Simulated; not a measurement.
# Cs2Tl2Cl6, r2SCAN with spin-orbit coupling: a self-consistent calculation at fixed positions

Program: an electronic-structure code (development build), plane waves with its own PAW datasets. The cell is a known structure type with other elements put in, at an estimated volume. It was generated, and needn't be a real material.

## Input

Lengths are in Å, energies in eV and positions fractional. Keys for the starting density, mixing and convergence are left out.

```yaml
crystal:
  lattice:
    - [7.598531, 0.0, 0.0]
    - [-3.799266, 6.580523, 0.0]
    - [0.0, 0.0, 6.34196]
  atoms:
    - { symbol: Cs, position: [0.3333, 0.6667, 0.75] }
    - { symbol: Cs, position: [0.6666, 0.3333, 0.25] }
    - { symbol: Tl, position: [0.0, 0.0, 0.0] }
    - { symbol: Tl, position: [0.0, 0.0, 0.5] }
    - { symbol: Cl, position: [0.15752, 0.31504, 0.25] }
    - { symbol: Cl, position: [0.84248, 0.15752, 0.75] }
    - { symbol: Cl, position: [0.68496, 0.84248, 0.25] }
    - { symbol: Cl, position: [0.84248, 0.68496, 0.75] }
    - { symbol: Cl, position: [0.15752, 0.84248, 0.25] }
    - { symbol: Cl, position: [0.31504, 0.15752, 0.75] }
kpoints:
  mp_grid: { grid: [3, 3, 3], shift: [0.0, 0.0, 0.5] }
magnetization:
  noncollinear: true
  spin_orbit: true
scf:
  occupations: { method: fermi_dirac }
hamiltonian:
  pseudopotentials: { kind: paw_fr }
  xc: r2scan
basis:
  ecutwfc: 500
```

## Result

- Free energy: -40709.0685 eV per cell, -4070.9068 eV per atom (its zero depends on the PAW datasets)
- Energy extrapolated to zero smearing: -40708.9883 eV per cell
- Valence electrons: 86
- k-points at the start of the run: 8
- Spin: spinor wavefunctions, with every site's spin moment under 0.01 μB

Electrons near each atom are the smooth valence density's integral over a sphere (radii in Å: Cs 1.40, Tl 1.40, Cl 1.28). The spheres may overlap, only waves up to 11 Å⁻¹ are summed, and the values aren't ionic charges.

| Atom | Electrons |
|---|---|
| Cs 1 | 6.67 |
| Cs 2 | 6.67 |
| Tl 3 | 11.40 |
| Tl 4 | 11.40 |
| Cl 5 | 6.25 |
| Cl 6 | 6.25 |
| Cl 7 | 6.25 |
| Cl 8 | 6.25 |
| Cl 9 | 6.25 |
| Cl 10 | 6.25 |

Long-wave Fourier components of the smooth valence density, as its integral over the cell times exp(-iG·r), in electrons:

| h k l | d, Å | Re | Im |
|---|---|---|---|
| 0 1 0 | 6.580 | 23.9 | 0.00 |
| 1 0 0 | 6.580 | 23.9 | 0.00 |
| 1 -1 0 | 6.580 | 23.9 | 0.00 |
| 0 1 1 | 4.566 | -1.24 | 0.00 |
| 0 1 -1 | 4.566 | 1.24 | 0.00 |
| 1 0 1 | 4.566 | 1.24 | 0.00 |
| 1 0 -1 | 4.566 | -1.24 | 0.00 |
| 1 -1 1 | 4.566 | -1.24 | 0.00 |
| 1 -1 -1 | 4.566 | 1.24 | 0.00 |
| 1 1 0 | 3.799 | 16.7 | 0.00 |
| 1 -2 0 | 3.799 | 16.7 | 0.00 |
| 2 -1 0 | 3.799 | 16.7 | 0.01 |
| 0 2 0 | 3.290 | -0.17 | 0.00 |
| 2 0 0 | 3.290 | -0.17 | 0.00 |

This state isn't known to be the ground state.
